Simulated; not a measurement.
# Mn6Rh6As6, a composed functional: a self-consistent calculation at fixed positions

Program: an electronic-structure code (development build), plane waves with its own PAW datasets. The cell is a crystal's, with a point defect. It was generated, and needn't be a real material.

## Input

Lengths are in Å, energies in eV and positions fractional. Keys for the starting density, mixing and convergence are left out.

```yaml
crystal:
  lattice:
    - [6.512087, 0.116459, 0.164448]
    - [-3.155187, 5.704975, -0.018662]
    - [0.188448, 0.084107, 7.74343]
  atoms:
    - { symbol: Mn, position: [0.578895, 0.005396, 0.247305], spin: 4.5 }
    - { symbol: Mn, position: [0.588182, 0.010863, 0.747084], spin: 4.5 }
    - { symbol: Mn, position: [0.425438, 0.42796, 0.249999], spin: 4.5 }
    - { symbol: Mn, position: [0.413292, 0.399552, 0.744709], spin: 4.5 }
    - { symbol: Mn, position: [0.003369, 0.570123, 0.250718], spin: 4.5 }
    - { symbol: Mn, position: [0.011429, 0.580374, 0.75562], spin: 4.5 }
    - { symbol: Rh, position: [0.258409, 0.996953, 0.000136], spin: 1.0 }
    - { symbol: As, position: [0.254063, 0.008136, 0.496707] }
    - { symbol: Rh, position: [0.749717, 0.745361, 0.995199], spin: 1.0 }
    - { symbol: Rh, position: [0.733347, 0.736437, 0.495768], spin: 1.0 }
    - { symbol: Rh, position: [0.012293, 0.263697, 0.995142], spin: 1.0 }
    - { symbol: Rh, position: [0.004212, 0.265017, 0.488536], spin: 1.0 }
    - { symbol: As, position: [0.996461, 0.007551, 0.246281] }
    - { symbol: Rh, position: [0.007823, 0.005179, 0.746384], spin: 1.0 }
    - { symbol: As, position: [0.332342, 0.666564, 0.001172] }
    - { symbol: As, position: [0.325986, 0.668357, 0.499819] }
    - { symbol: As, position: [0.663832, 0.329785, 0.999372] }
    - { symbol: As, position: [0.671679, 0.339069, 0.508026] }
kpoints:
  mp_grid: { grid: [3, 3, 3], shift: [0.0, 0.0, 0.5] }
magnetization:
  spin_polarized: true
scf:
  occupations: { method: methfessel_paxton, width: 0.0304 }
hamiltonian:
  pseudopotentials: { kind: paw }
  xc:
    exchange: { pbe: { weight: 1.0, kappa: 1.113, mu: 0.237 } }
    correlation: pbe
basis:
  ecutwfc: 420
```

## Result

- Free energy: -91180.5188 eV per cell, -5065.5844 eV per atom (its zero depends on the PAW datasets)
- Energy extrapolated to zero smearing: -91180.5189 eV per cell
- Valence electrons: 282
- k-points at the start of the run: 14
- Spin: collinear

Electrons near each atom are the smooth valence density's integral over a sphere (radii in Å: Mn 1.40, Rh 1.40, As 1.40). The spheres may overlap, only waves up to 11 Å⁻¹ are summed, and the values aren't ionic charges. The spin moments are the program's own, from other spheres that don't overlap.

| Atom | Electrons | Spin moment, μB |
|---|---|---|
| Mn 1 | 14.05 | 3.71 |
| Mn 2 | 14.04 | 3.80 |
| Mn 3 | 14.05 | 3.75 |
| Mn 4 | 14.09 | 3.72 |
| Mn 5 | 14.07 | 3.75 |
| Mn 6 | 14.07 | 3.79 |
| Rh 7 | 16.39 | 0.04 |
| As 8 | 14.24 | -0.02 |
| Rh 9 | 16.30 | 0.05 |
| Rh 10 | 16.33 | -0.01 |
| Rh 11 | 16.40 | 0.10 |
| Rh 12 | 16.42 | 0.03 |
| As 13 | 14.34 | -0.06 |
| Rh 14 | 16.48 | 0.11 |
| As 15 | 14.36 | -0.07 |
| As 16 | 14.36 | -0.07 |
| As 17 | 14.32 | -0.08 |
| As 18 | 14.40 | -0.07 |

Long-wave Fourier components of the smooth valence density, as the integral over the cell of the density times exp(-iG·r), in electrons:

| h k l | d, Å | Re | Im |
|---|---|---|---|
| 0 0 1 | 7.735 | 1.82 | 1.61 |
| 0 1 0 | 5.760 | 5.38 | -4.18 |
| 1 0 0 | 5.749 | 9.66 | -1.38 |
| 1 -1 0 | 5.581 | 7.31 | 2.01 |
| 1 0 1 | 4.737 | 1.54 | -0.49 |
| 0 1 1 | 4.666 | 4.40 | 3.46 |
| 1 -1 1 | 4.596 | 2.39 | -0.25 |
| 0 1 -1 | 4.575 | 1.31 | -1.64 |
| 1 0 -1 | 4.500 | -0.06 | -3.43 |
| 1 -1 -1 | 4.459 | -4.10 | -3.26 |
| 0 0 2 | 3.868 | 26.2 | 1.49 |
| 1 1 0 | 3.358 | 10.8 | -7.40 |
| 1 0 2 | 3.292 | -5.81 | 4.37 |
| 1 -2 0 | 3.257 | 15.4 | -7.93 |

A later search on this cell and these settings reached a state 1.2 meV per atom lower, so the state above isn't the ground state.
